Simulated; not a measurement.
# Se4I4As3Te, PBE: a self-consistent calculation at fixed positions

Program: an electronic-structure code (development build), plane waves with its own PAW datasets. The cell is a crystal's, with a point defect. It was generated, and needn't be a real material.

## Input

Lengths are in Å, energies in eV and positions fractional. Keys for the starting density, mixing and convergence are left out.

```yaml
crystal:
  lattice:
    - [9.062824, -0.031546, -0.001635]
    - [-0.01495, 4.259075, 0.017895]
    - [-0.67825, 0.044018, 9.961032]
  atoms:
    - { symbol: Se, position: [0.083964, 0.053985, 0.189906] }
    - { symbol: Se, position: [0.429083, 0.500729, 0.301957] }
    - { symbol: Se, position: [0.91826, 0.870739, 0.829755] }
    - { symbol: Se, position: [0.624338, 0.389426, 0.68008] }
    - { symbol: I, position: [0.256601, 0.549404, 0.917346] }
    - { symbol: I, position: [0.261649, 0.950754, 0.58985] }
    - { symbol: I, position: [0.709072, 0.511695, 0.087735] }
    - { symbol: I, position: [0.765545, 0.978127, 0.408644] }
    - { symbol: As, position: [0.362901, 0.128923, 0.142727] }
    - { symbol: Te, position: [0.126325, 0.684724, 0.343611] }
    - { symbol: As, position: [0.627699, 0.887531, 0.867013] }
    - { symbol: As, position: [0.847604, 0.373376, 0.656548] }
kpoints:
  mp_grid: { grid: [2, 4, 2], shift: [0.5, 0.0, 0.5] }
magnetization:
  spin_polarized: false
scf:
  occupations: { method: fermi_dirac }
  lower_state_search: "off"
hamiltonian:
  pseudopotentials: { kind: paw }
  xc: pbe
basis:
  ecutwfc: 420
```

## Result

- Free energy: -73474.5465 eV per cell, -6122.8789 eV per atom (its zero depends on the PAW datasets)
- Energy extrapolated to zero smearing: -73474.4755 eV per cell
- Valence electrons: 193
- k-points at the start of the run: 8
- Spin: not polarised

Electrons near each atom are the smooth valence density's integral over a sphere (radii in Å: Se 1.40, I 1.40, As 1.40, Te 1.40). The spheres may overlap, only waves up to 11 Å⁻¹ are summed, and the values aren't ionic charges.

| Atom | Electrons |
|---|---|
| Se 1 | 15.19 |
| Se 2 | 14.92 |
| Se 3 | 14.77 |
| Se 4 | 15.25 |
| I 5 | 15.01 |
| I 6 | 15.02 |
| I 7 | 15.01 |
| I 8 | 15.02 |
| As 9 | 13.82 |
| Te 10 | 14.18 |
| As 11 | 13.60 |
| As 12 | 14.12 |

Long-wave Fourier components of the smooth valence density, as its integral over the cell times exp(-iG·r), in electrons:

| h k l | d, Å | Re | Im |
|---|---|---|---|
| 0 0 1 | 9.961 | 4.36 | -3.13 |
| 1 0 0 | 9.042 | -2.97 | 3.87 |
| 1 0 -1 | 6.934 | 23.6 | -3.85 |
| 1 0 1 | 6.479 | -35.8 | -1.52 |
| 0 0 2 | 4.980 | -25.7 | 0.00 |
| 2 0 0 | 4.521 | -35.5 | -4.69 |
| 1 0 -2 | 4.494 | -2.97 | -7.75 |
| 0 1 0 | 4.259 | 2.31 | 8.79 |
| 1 0 2 | 4.242 | -5.14 | 6.31 |
| 2 0 -1 | 4.226 | 7.97 | 5.23 |
| 2 0 1 | 4.015 | 1.08 | -14.8 |
| 0 1 1 | 3.928 | -9.81 | 1.61 |
| 0 1 -1 | 3.904 | -2.70 | 7.08 |
| 1 -1 0 | 3.862 | 14.3 | -17.9 |

This state isn't known to be the ground state.
